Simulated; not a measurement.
# F6TlCs3, PBE: a self-consistent calculation at fixed positions

Program: an electronic-structure code (development build), plane waves with its own PAW datasets. The cell is strained, with displaced atoms. It was generated, and needn't be a real material.

## Input

Lengths are in Å, energies in eV and positions fractional. Keys for the starting density, mixing and convergence are left out.

```yaml
crystal:
  lattice:
    - [0.005998, 6.830959, -0.000297]
    - [6.823398, 0.005998, -0.000735]
    - [3.41522, 3.418689, -4.852569]
  atoms:
    - { symbol: F, position: [0.005797, 0.285943, 0.000669] }
    - { symbol: F, position: [0.279316, 0.998022, 0.007279] }
    - { symbol: F, position: [0.999327, 0.714435, 0.998644] }
    - { symbol: F, position: [0.713313, 0.006816, 0.993724] }
    - { symbol: Tl, position: [0.999122, 0.999214, 0.996856] }
    - { symbol: F, position: [0.208255, 0.203611, 0.589092] }
    - { symbol: F, position: [0.798273, 0.801792, 0.411116] }
    - { symbol: Cs, position: [0.501625, 0.500415, 0.997376] }
    - { symbol: Cs, position: [0.750339, 0.250879, 0.49326] }
    - { symbol: Cs, position: [0.23923, 0.751428, 0.50485] }
kpoints:
  mp_grid: { grid: [3, 3, 4], shift: [0.5, 0.5, 0.5] }
magnetization:
  spin_polarized: false
scf:
  occupations: { method: fermi_dirac }
  lower_state_search: "off"
hamiltonian:
  pseudopotentials: { kind: paw }
  xc: pbe
basis:
  ecutwfc: 420
```

## Result

- Free energy: -33310.7857 eV per cell, -3331.0786 eV per atom (its zero depends on the PAW datasets)
- Energy extrapolated to zero smearing: -33310.7857 eV per cell
- Valence electrons: 82
- k-points at the start of the run: 18
- Spin: not polarised

Electrons near each atom are the smooth valence density's integral over a sphere (radii in Å: F 0.96, Tl 1.40, Cs 1.40). The spheres may overlap, only waves up to 11 Å⁻¹ are summed, and the values aren't ionic charges.

| Atom | Electrons |
|---|---|
| F 1 | 6.76 |
| F 2 | 6.77 |
| F 3 | 6.78 |
| F 4 | 6.76 |
| Tl 5 | 12.31 |
| F 6 | 6.75 |
| F 7 | 6.74 |
| Cs 8 | 6.68 |
| Cs 9 | 6.71 |
| Cs 10 | 6.71 |

Long-wave Fourier components of the smooth valence density, as its integral over the cell times exp(-iG·r), in electrons:

| h k l | d, Å | Re | Im |
|---|---|---|---|
| 1 0 1 | 5.586 | 17.8 | -0.12 |
| 1 0 0 | 5.586 | 18.9 | -0.22 |
| 0 1 1 | 5.582 | 17.3 | -0.16 |
| 0 1 0 | 5.581 | 18.6 | -0.21 |
| 0 0 1 | 4.852 | 19.1 | 0.21 |
| 1 1 1 | 4.832 | 10.8 | -0.52 |
| 1 -1 0 | 4.823 | 11.3 | -0.61 |
| 1 1 2 | 3.424 | 2.77 | 1.17 |
| 1 1 0 | 3.423 | 4.30 | 0.63 |
| 1 -1 -1 | 3.421 | 4.15 | 0.01 |
| 1 -1 1 | 3.421 | 3.66 | 0.50 |
| 2 0 1 | 3.416 | 32.2 | -0.53 |
| 0 2 1 | 3.412 | 32.2 | -0.59 |
| 1 0 2 | 2.924 | 3.33 | 0.23 |

This state isn't known to be the ground state.
